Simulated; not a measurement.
# NiYH3, a composed functional: a self-consistent calculation at fixed positions

Program: an electronic-structure code (development build), plane waves with its own PAW datasets. The cell is a known structure type with other elements put in, then strained and with its atoms displaced. It was generated, and needn't be a real material.

## Input

Lengths are in Å, energies in eV and positions fractional. Keys for the starting density, mixing and convergence are left out.

```yaml
crystal:
  lattice:
    - [3.578963, 0.005406, -0.001901]
    - [0.005406, 3.58906, -0.006843]
    - [-0.001901, -0.006843, 3.611788]
  atoms:
    - { symbol: Ni, position: [0.010371, 0.993338, 0.997384], spin: 2.0 }
    - { symbol: "Y", position: [0.498379, 0.496079, 0.489735] }
    - { symbol: H, position: [0.48375, 0.990298, 0.998618] }
    - { symbol: H, position: [0.006357, 0.503411, 0.993886] }
    - { symbol: H, position: [0.997774, 0.996129, 0.505309] }
kpoints:
  mp_grid: { grid: [3, 3, 3], shift: [0, 0, 0] }
magnetization:
  spin_polarized: true
scf:
  occupations: { method: gaussian, width: 0.0496 }
hamiltonian:
  pseudopotentials: { kind: paw }
  xc:
    exchange: pbe
    correlation: pbe
    exx: { coeff: 0.436, omega: 0.331 }
basis:
  ecutwfc: 420
```

## Result

The hybrid ran on the mesh above. Its free energy and density were then corrected to a 5×5×5 mesh, by adding the change that a PBE run showed between the two meshes.

- Free energy: -9739.6054 eV per cell, -1947.9211 eV per atom (its zero depends on the PAW datasets)
- Valence electrons: 32
- k-points at the start of the run: 14
- Spin: collinear, with every site's spin moment under 0.01 μB

Electrons near each atom are the smooth valence density's integral over a sphere (radii in Å: Ni 1.38, Y 1.40, H 0.66). The spheres may overlap, only waves up to 11 Å⁻¹ are summed, and the values aren't ionic charges.

| Atom | Electrons |
|---|---|
| Ni 1 | 18.03 |
| Y 2 | 8.86 |
| H 3 | 0.66 |
| H 4 | 0.66 |
| H 5 | 0.66 |

Long-wave Fourier components of the smooth valence density, as its integral over the cell times exp(-iG·r), in electrons:

| h k l | d, Å | Re | Im |
|---|---|---|---|
| 0 0 1 | 3.612 | 9.35 | -0.10 |
| 0 1 0 | 3.589 | 9.33 | 0.56 |
| 1 0 0 | 3.579 | 9.31 | -1.14 |
| 0 1 -1 | 2.551 | 16.2 | 0.19 |
| 1 0 -1 | 2.544 | 16.2 | -1.40 |
| 0 1 1 | 2.541 | 16.2 | 1.15 |
| 1 0 1 | 2.541 | 16.2 | -0.36 |
| 1 1 0 | 2.538 | 16.2 | -0.19 |
| 1 -1 0 | 2.530 | 16.0 | -1.43 |
| 1 1 -1 | 2.080 | 6.48 | -0.41 |
| 1 -1 1 | 2.074 | 6.44 | -1.16 |
| 1 1 1 | 2.073 | 6.50 | -0.45 |
| 1 -1 -1 | 2.071 | 6.41 | -1.11 |
| 0 0 2 | 1.806 | 12.9 | 0.61 |

This state isn't known to be the ground state.
